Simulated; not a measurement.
# K2NdF6, r2SCAN: a self-consistent calculation at fixed positions

Program: an electronic-structure code (development build), plane waves with its own PAW datasets. The cell is a known structure type with other elements put in, then strained and with its atoms displaced. It was generated, and needn't be a real material.

## Input

Lengths are in Å, energies in eV and positions fractional. Keys for the starting density, mixing and convergence are left out.

```yaml
crystal:
  lattice:
    - [3.366538, 5.869428, 0.083288]
    - [-3.095468, 5.712925, 0.145962]
    - [-0.035858, 0.075725, 3.961303]
  atoms:
    - { symbol: K, position: [0.34541, 0.344688, 0.49022] }
    - { symbol: K, position: [0.726321, 0.603331, 0.47769] }
    - { symbol: Nd, position: [0.972563, 0.008953, 0.005271] }
    - { symbol: F, position: [0.244895, 0.764749, 0.537094] }
    - { symbol: F, position: [0.790986, 0.997758, 0.534549] }
    - { symbol: F, position: [0.012217, 0.225977, 0.514081] }
    - { symbol: F, position: [0.654982, 0.332604, 0.05106] }
    - { symbol: F, position: [0.334833, 0.004443, 0.00569] }
    - { symbol: F, position: [0.987182, 0.677484, 0.981435] }
kpoints:
  mp_grid: { grid: [3, 3, 5], shift: [0.0, 0.0, 0.0] }
magnetization:
  spin_polarized: false
scf:
  occupations: { method: tetrahedron }
hamiltonian:
  pseudopotentials: { kind: paw }
  xc: r2scan
basis:
  ecutwfc: 500
```

## Result

- Free energy: -15298.3339 eV per cell, -1699.8149 eV per atom (its zero depends on the PAW datasets)
- Valence electrons: 74
- k-points at the start of the run: 23
- Spin: not polarised

Electrons near each atom are the smooth valence density's integral over a sphere (radii in Å: K 1.40, Nd 1.40, F 0.96). The spheres may overlap, only waves up to 11 Å⁻¹ are summed, and the values aren't ionic charges.

| Atom | Electrons |
|---|---|
| K 1 | 7.85 |
| K 2 | 7.92 |
| Nd 3 | 11.41 |
| F 4 | 6.69 |
| F 5 | 6.73 |
| F 6 | 6.74 |
| F 7 | 6.73 |
| F 8 | 6.64 |
| F 9 | 6.72 |

Long-wave Fourier components of the smooth valence density, as its integral over the cell times exp(-iG·r), in electrons:

| h k l | d, Å | Re | Im |
|---|---|---|---|
| 1 1 0 | 5.783 | 12.8 | 1.54 |
| 1 0 0 | 5.756 | 13.3 | 2.46 |
| 0 1 0 | 5.525 | 9.37 | -2.00 |
| 0 0 1 | 3.958 | -4.12 | 0.36 |
| 2 1 0 | 3.382 | 2.66 | 4.62 |
| 1 1 1 | 3.329 | 2.18 | 1.49 |
| 0 1 1 | 3.274 | 5.08 | 3.50 |
| 1 0 1 | 3.264 | 5.10 | 3.72 |
| 1 0 -1 | 3.259 | 1.16 | -1.75 |
| 1 2 0 | 3.242 | 4.95 | -3.37 |
| 1 -1 0 | 3.228 | 5.74 | -7.31 |
| 1 1 -1 | 3.208 | 5.03 | 1.66 |
| 0 1 -1 | 3.164 | 10.4 | -1.30 |
| 2 2 0 | 2.891 | -4.67 | 4.27 |

This state isn't known to be the ground state.
